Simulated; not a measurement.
# Mg3Sn3Ni6, PBE: a self-consistent calculation at fixed positions

Program: an electronic-structure code (development build), plane waves with its own PAW datasets. The cell is a slab in vacuum. It was generated, and needn't be a real material.

## Input

Lengths are in Å, energies in eV and positions fractional. Keys for the starting density, mixing and convergence are left out.

```yaml
crystal:
  lattice:
    - [4.273555, 0.0, 0.0]
    - [2.149246, 3.708566, 0.0]
    - [0.0, 0.0, 20.647583]
  atoms:
    - { symbol: Mg, position: [0.6968, 0.70362, 0.105806] }
    - { symbol: Mg, position: [0.034083, 0.066233, 0.268636] }
    - { symbol: Mg, position: [0.373611, 0.40494, 0.436336] }
    - { symbol: Sn, position: [0.05233, 0.030709, 0.022245] }
    - { symbol: Sn, position: [0.356881, 0.384535, 0.18764] }
    - { symbol: Sn, position: [0.671938, 0.7493, 0.350411] }
    - { symbol: Ni, position: [0.373931, 0.39575, 0.064977] }
    - { symbol: Ni, position: [0.68432, 0.72546, 0.227752] }
    - { symbol: Ni, position: [0.028151, 0.075074, 0.396652] }
    - { symbol: Ni, position: [0.04762, 0.049051, 0.144432] }
    - { symbol: Ni, position: [0.363838, 0.394866, 0.313002] }
    - { symbol: Ni, position: [0.652968, 0.772854, 0.475717] }
kpoints:
  mp_grid: { grid: [5, 5, 1], shift: [0.5, 0.0, 0.0] }
magnetization:
  spin_polarized: false
scf:
  occupations: { method: fermi_dirac }
  lower_state_search: "off"
hamiltonian:
  pseudopotentials: { kind: paw }
  xc: pbe
basis:
  ecutwfc: 420
```

## Result

- Free energy: -58881.8916 eV per cell, -4906.8243 eV per atom (its zero depends on the PAW datasets)
- Energy extrapolated to zero smearing: -58881.7727 eV per cell
- Valence electrons: 180
- k-points at the start of the run: 13
- Spin: not polarised

Electrons near each atom are the smooth valence density's integral over a sphere (radii in Å: Mg 1.40, Sn 1.40, Ni 1.38). The spheres may overlap, only waves up to 11 Å⁻¹ are summed, and the values aren't ionic charges.

| Atom | Electrons |
|---|---|
| Mg 1 | 9.44 |
| Mg 2 | 9.48 |
| Mg 3 | 9.30 |
| Sn 4 | 12.35 |
| Sn 5 | 12.70 |
| Sn 6 | 12.67 |
| Ni 7 | 17.76 |
| Ni 8 | 17.89 |
| Ni 9 | 17.65 |
| Ni 10 | 17.87 |
| Ni 11 | 17.87 |
| Ni 12 | 17.33 |

Long-wave Fourier components of the smooth valence density, as its integral over the cell times exp(-iG·r), in electrons:

| h k l | d, Å | Re | Im |
|---|---|---|---|
| 0 0 1 | 20.648 | -0.57 | -115 |
| 0 0 2 | 10.324 | -1.01 | -0.56 |
| 0 0 3 | 6.883 | -2.18 | -36.8 |
| 0 0 4 | 5.162 | -2.23 | 1.08 |
| 0 0 5 | 4.130 | -1.31 | -18.5 |
| 0 1 0 | 3.709 | 4.38 | 1.19 |
| 1 1 0 | 3.708 | 1.69 | -3.81 |
| 1 0 0 | 3.697 | -7.62 | -5.06 |
| 0 1 1 | 3.650 | -2.26 | -13.7 |
| 0 1 -1 | 3.650 | 0.68 | -14.5 |
| 1 1 1 | 3.650 | 15.2 | 6.16 |
| 1 1 -1 | 3.650 | 18.0 | 7.38 |
| 1 0 1 | 3.640 | 6.05 | -11.5 |
| 1 0 -1 | 3.640 | 14.1 | -20.1 |

This state isn't known to be the ground state.
